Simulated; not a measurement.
# Ni2As4, r2SCAN: a self-consistent calculation at fixed positions

Program: an electronic-structure code (development build), plane waves with its own PAW datasets. The cell is a known structure type with other elements put in, then strained and with its atoms displaced. It was generated, and needn't be a real material.

## Input

Lengths are in Å, energies in eV and positions fractional. Keys for the starting density, mixing and convergence are left out.

```yaml
crystal:
  lattice:
    - [5.431397, 0.013612, 0.015969]
    - [0.015506, 6.229312, -0.007886]
    - [0.008734, -0.003786, 2.826247]
  atoms:
    - { symbol: Ni, position: [0.99888, 0.970041, 0.971708] }
    - { symbol: Ni, position: [0.465165, 0.499266, 0.579486] }
    - { symbol: As, position: [0.161591, 0.368442, 0.932644] }
    - { symbol: As, position: [0.827276, 0.636742, 0.061766] }
    - { symbol: As, position: [0.649698, 0.091076, 0.479292] }
    - { symbol: As, position: [0.297432, 0.862932, 0.550133] }
kpoints:
  mp_grid: { grid: [4, 3, 6], shift: [0.5, 0.5, 0.5] }
magnetization:
  spin_polarized: false
scf:
  occupations: { method: gaussian, width: 0.03 }
  lower_state_search: "off"
hamiltonian:
  pseudopotentials: { kind: paw }
  xc: r2scan
basis:
  ecutwfc: 500
```

## Result

- Free energy: -31148.7784 eV per cell, -5191.4631 eV per atom (its zero depends on the PAW datasets)
- Energy extrapolated to zero smearing: -31148.7777 eV per cell
- Valence electrons: 96
- k-points at the start of the run: 36
- Spin: not polarised

Electrons near each atom are the smooth valence density's integral over a sphere (radii in Å: Ni 1.38, As 1.40). The spheres may overlap, only waves up to 11 Å⁻¹ are summed, and the values aren't ionic charges.

| Atom | Electrons |
|---|---|
| Ni 1 | 18.19 |
| Ni 2 | 17.94 |
| As 3 | 14.32 |
| As 4 | 14.17 |
| As 5 | 14.12 |
| As 6 | 14.45 |

Long-wave Fourier components of the smooth valence density, as the integral over the cell of the density times exp(-iG·r), in electrons:

| h k l | d, Å | Re | Im |
|---|---|---|---|
| 0 1 0 | 6.229 | 1.85 | 6.25 |
| 1 0 0 | 5.431 | 1.83 | -4.93 |
| 1 1 0 | 4.104 | 12.6 | 7.78 |
| 1 -1 0 | 4.084 | 15.7 | 0.40 |
| 0 2 0 | 3.115 | 27.1 | 6.11 |
| 0 0 1 | 2.826 | 0.41 | 10.8 |
| 2 0 0 | 2.716 | 4.62 | 1.37 |
| 1 2 0 | 2.708 | 28.2 | 8.70 |
| 1 -2 0 | 2.696 | -35.1 | -6.44 |
| 0 1 -1 | 2.576 | -3.05 | 4.27 |
| 0 1 1 | 2.571 | 1.24 | -2.31 |
| 1 0 1 | 2.513 | 49.4 | 0.42 |
| 1 0 -1 | 2.501 | 27.5 | 7.15 |
| 2 1 0 | 2.494 | -19.7 | -11.0 |

This state isn't known to be the ground state. Spin polarisation was switched off, and a magnetic state may lie much lower.
